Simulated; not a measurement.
# S8Y4K2O2, a composed functional: a self-consistent calculation at fixed positions

Program: an electronic-structure code (development build), plane waves with its own PAW datasets. The cell is a known structure type with other elements put in, then strained and with its atoms displaced. It was generated, and needn't be a real material.

## Input

Lengths are in Å, energies in eV and positions fractional. Keys for the starting density, mixing and convergence are left out.

```yaml
crystal:
  lattice:
    - [3.911255, -0.00504, -0.016923]
    - [1.964154, -6.681567, 0.076555]
    - [0.058473, 0.173654, -13.818256]
  atoms:
    - { symbol: S, position: [0.423183, 0.11437, 0.748027] }
    - { symbol: S, position: [0.555344, 0.879831, 0.241883] }
    - { symbol: "Y", position: [0.375251, 0.257365, 0.947763] }
    - { symbol: "Y", position: [0.566342, 0.734294, 0.434716] }
    - { symbol: "Y", position: [0.636643, 0.698272, 0.085813] }
    - { symbol: "Y", position: [0.357339, 0.274225, 0.561007] }
    - { symbol: K, position: [0.176475, 0.78009, 0.768479] }
    - { symbol: K, position: [0.893768, 0.217651, 0.259477] }
    - { symbol: O, position: [0.852397, 0.316063, 0.751231] }
    - { symbol: O, position: [0.158036, 0.680364, 0.263427] }
    - { symbol: S, position: [0.283404, 0.470401, 0.400835] }
    - { symbol: S, position: [0.714188, 0.539922, 0.891948] }
    - { symbol: S, position: [0.725457, 0.501267, 0.604843] }
    - { symbol: S, position: [0.271783, 0.473455, 0.117111] }
    - { symbol: S, position: [0.942096, 0.000334, 0.01005] }
    - { symbol: S, position: [0.054091, 0.012615, 0.502066] }
kpoints:
  mp_grid: { grid: [5, 3, 2], shift: [0.0, 0.5, 0.5] }
magnetization:
  spin_polarized: false
scf:
  occupations: { method: fermi_dirac }
  lower_state_search: "off"
hamiltonian:
  pseudopotentials: { kind: paw }
  xc: { exchange: { pbe: 0.46, slater: 0.54 }, correlation: pbe }
basis:
  ecutwfc: 420
```

## Result

- Free energy: -26215.6538 eV per cell, -1638.4784 eV per atom (its zero depends on the PAW datasets)
- Energy extrapolated to zero smearing: -26215.4868 eV per cell
- Valence electrons: 122
- k-points at the start of the run: 15
- Spin: not polarised

Electrons near each atom are the smooth valence density's integral over a sphere (radii in Å: S 1.32, Y 1.40, K 1.40, O 0.95). The spheres may overlap, only waves up to 11 Å⁻¹ are summed, and the values aren't ionic charges.

| Atom | Electrons |
|---|---|
| S 1 | 5.08 |
| S 2 | 5.21 |
| Y 3 | 8.81 |
| Y 4 | 8.94 |
| Y 5 | 9.04 |
| Y 6 | 9.03 |
| K 7 | 7.88 |
| K 8 | 7.86 |
| O 9 | 5.24 |
| O 10 | 5.29 |
| S 11 | 5.39 |
| S 12 | 5.22 |
| S 13 | 5.36 |
| S 14 | 5.45 |
| S 15 | 5.28 |
| S 16 | 5.39 |

Long-wave Fourier components of the smooth valence density, as its integral over the cell times exp(-iG·r), in electrons:

| h k l | d, Å | Re | Im |
|---|---|---|---|
| 0 0 1 | 13.815 | -0.64 | -2.65 |
| 0 0 2 | 6.907 | 2.64 | -0.06 |
| 0 1 0 | 6.677 | -9.74 | -1.18 |
| 0 1 -1 | 6.072 | -13.8 | 0.35 |
| 0 1 1 | 5.953 | 14.0 | 2.47 |
| 0 1 -2 | 4.863 | -0.58 | -4.87 |
| 0 1 2 | 4.741 | -4.66 | -1.79 |
| 0 0 3 | 4.605 | -3.85 | -1.80 |
| 0 1 -3 | 3.837 | -18.9 | -6.60 |
| 1 1 0 | 3.756 | 1.76 | -5.24 |
| 1 0 0 | 3.751 | -8.19 | -4.47 |
| 0 1 3 | 3.747 | 20.2 | -4.83 |
| 1 0 1 | 3.634 | 2.99 | 4.16 |
| 1 1 1 | 3.626 | -0.46 | 3.82 |

This state isn't known to be the ground state.
